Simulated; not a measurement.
# CeTl, PBE: a self-consistent calculation at fixed positions

Program: an electronic-structure code (development build), plane waves with its own PAW datasets. The cell is a known structure type with other elements put in, then strained and with its atoms displaced. It was generated, and needn't be a real material.

## Input

Lengths are in Å, energies in eV and positions fractional. Keys for the starting density, mixing and convergence are left out.

```yaml
crystal:
  lattice:
    - [0.010032, 3.14811, 3.128419]
    - [3.169809, -0.006936, 3.145387]
    - [3.143011, 3.13828, 0.019862]
  atoms:
    - { symbol: Ce, position: [0.982043, 0.06946, 0.971417] }
    - { symbol: Tl, position: [0.468667, 0.442044, 0.510522] }
kpoints:
  mp_grid: { grid: [5, 5, 5], shift: [0.5, 0.5, 0.5] }
magnetization:
  spin_polarized: false
scf:
  occupations: { method: fermi_dirac }
  lower_state_search: "off"
hamiltonian:
  pseudopotentials: { kind: paw }
  xc: pbe
basis:
  ecutwfc: 420
```

## Result

- Free energy: -18018.9815 eV per cell, -9009.4908 eV per atom (its zero depends on the PAW datasets)
- Energy extrapolated to zero smearing: -18018.8638 eV per cell
- Valence electrons: 25
- k-points at the start of the run: 63
- Spin: not polarised

Electrons near each atom are the smooth valence density's integral over a sphere (radii in Å: Ce 1.40, Tl 1.40). The spheres may overlap, only waves up to 11 Å⁻¹ are summed, and the values aren't ionic charges.

| Atom | Electrons |
|---|---|
| Ce 1 | 9.38 |
| Tl 2 | 11.56 |

Long-wave Fourier components of the smooth valence density, as the integral over the cell of the density times exp(-iG·r), in electrons:

| h k l | d, Å | Re | Im |
|---|---|---|---|
| 0 1 0 | 3.647 | -2.32 | -5.58 |
| 1 1 1 | 3.636 | -1.36 | -4.85 |
| 1 0 0 | 3.621 | -2.17 | -0.96 |
| 0 0 1 | 3.606 | -2.38 | 1.63 |
| 0 1 1 | 3.151 | 11.6 | 0.92 |
| 1 0 1 | 3.147 | 11.8 | 2.34 |
| 1 1 0 | 3.127 | 10.6 | 2.35 |
| 1 2 1 | 2.233 | 4.91 | 2.12 |
| 1 -1 0 | 2.233 | 6.48 | 0.49 |
| 1 1 2 | 2.221 | 6.41 | 1.95 |
| 2 1 1 | 2.219 | 5.77 | 2.78 |
| 0 1 -1 | 2.217 | 5.94 | 0.53 |
| 1 0 -1 | 2.207 | 6.57 | 1.00 |
| 0 2 1 | 1.907 | -1.71 | -2.92 |

This state isn't known to be the ground state. Spin polarisation was switched off, and a magnetic state may lie much lower.
